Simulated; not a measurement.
# AlNiF6, PBE +U: a self-consistent calculation at fixed positions

Program: an electronic-structure code (development build), plane waves with its own PAW datasets. The cell is a known structure type with other elements put in, then strained and with its atoms displaced. It was generated, and needn't be a real material.

## Input

Lengths are in Å, energies in eV and positions fractional. Keys for the starting density, mixing and convergence are left out.

```yaml
crystal:
  lattice:
    - [2.539403, 4.107551, -0.003915]
    - [-2.447677, 4.054593, 0.057325]
    - [-0.085429, -2.693091, 4.191987]
  atoms:
    - { symbol: Al, position: [0.483488, 0.444651, 0.502439], spin: 0.6 }
    - { symbol: Ni, position: [0.01433, 0.029121, 0.045086], spin: -1.0 }
    - { symbol: F, position: [0.215267, 0.646766, 0.745673], spin: 0.6 }
    - { symbol: F, position: [0.870575, 0.308549, 0.763449], spin: 0.6 }
    - { symbol: F, position: [0.634795, 0.905834, 0.793818], spin: 0.6 }
    - { symbol: F, position: [0.817736, 0.342761, 0.239972], spin: 0.6 }
    - { symbol: F, position: [0.069549, 0.763661, 0.225611], spin: 0.6 }
    - { symbol: F, position: [0.375123, 0.113625, 0.248354], spin: 0.6 }
kpoints:
  mp_grid: { grid: [5, 5, 4], shift: [0.0, 0.0, 0.5] }
magnetization:
  spin_polarized: true
scf:
  occupations: { method: fermi_dirac }
  lower_state_search: "off"
hamiltonian:
  pseudopotentials: { kind: paw }
  xc: pbe
  hubbard:
    projectors: all-electron-ortho-atomic
    sites: [{ species: Ni, l: d, u_eff: 6.85 }]
basis:
  ecutwfc: 420
```

## Result

- Free energy: -11224.4544 eV per cell, -1403.0568 eV per atom (its zero depends on the PAW datasets)
- Valence electrons: 63
- Spin: collinear
- Total spin moment of the cell: about -1.0 μB

Electrons near each atom are the smooth valence density's integral over a sphere (radii in Å: Al 1.40, Ni 1.38, F 0.96). The spheres may overlap, only waves up to 11 Å⁻¹ are summed, and the values aren't ionic charges. The spin moments are the program's own, from other spheres that don't overlap.

| Atom | Electrons | Spin moment, μB |
|---|---|---|
| Al 1 | 3.90 | 0.00 |
| Ni 2 | 20.59 | -0.79 |
| F 3 | 6.75 | 0.01 |
| F 4 | 6.79 | -0.03 |
| F 5 | 6.71 | -0.01 |
| F 6 | 6.93 | 0.03 |
| F 7 | 6.80 | -0.07 |
| F 8 | 6.92 | -0.02 |

Eigenvalues of the Hubbard occupation matrices (spin up; spin down):

- Ni 2 3d: 0.23 0.33 1.00 1.00 1.00; 0.43 0.99 1.00 1.00 1.00

Long-wave Fourier components of the smooth valence density, as its integral over the cell times exp(-iG·r), in electrons:

| h k l | d, Å | Re | Im |
|---|---|---|---|
| 0 0 1 | 4.208 | 16.9 | -4.16 |
| 1 0 0 | 4.049 | 19.2 | 0.34 |
| 0 1 0 | 4.031 | 14.7 | -3.39 |
| 1 1 -1 | 3.867 | 13.9 | -0.63 |
| 1 0 -1 | 3.577 | 18.8 | 6.54 |
| 0 1 -1 | 3.459 | 20.8 | 5.19 |
| 1 1 0 | 3.448 | 14.8 | -3.10 |
| 0 1 1 | 2.561 | 7.51 | -7.07 |
| 1 0 1 | 2.526 | 8.02 | -4.75 |
| 1 -1 0 | 2.493 | -4.33 | -0.43 |
| 1 1 -2 | 2.480 | 9.34 | 6.87 |
| 2 1 -1 | 2.410 | -0.99 | -0.66 |
| 1 2 -1 | 2.366 | 2.01 | -0.53 |
| 1 0 -2 | 2.191 | 8.55 | 6.84 |

This state isn't known to be the ground state.
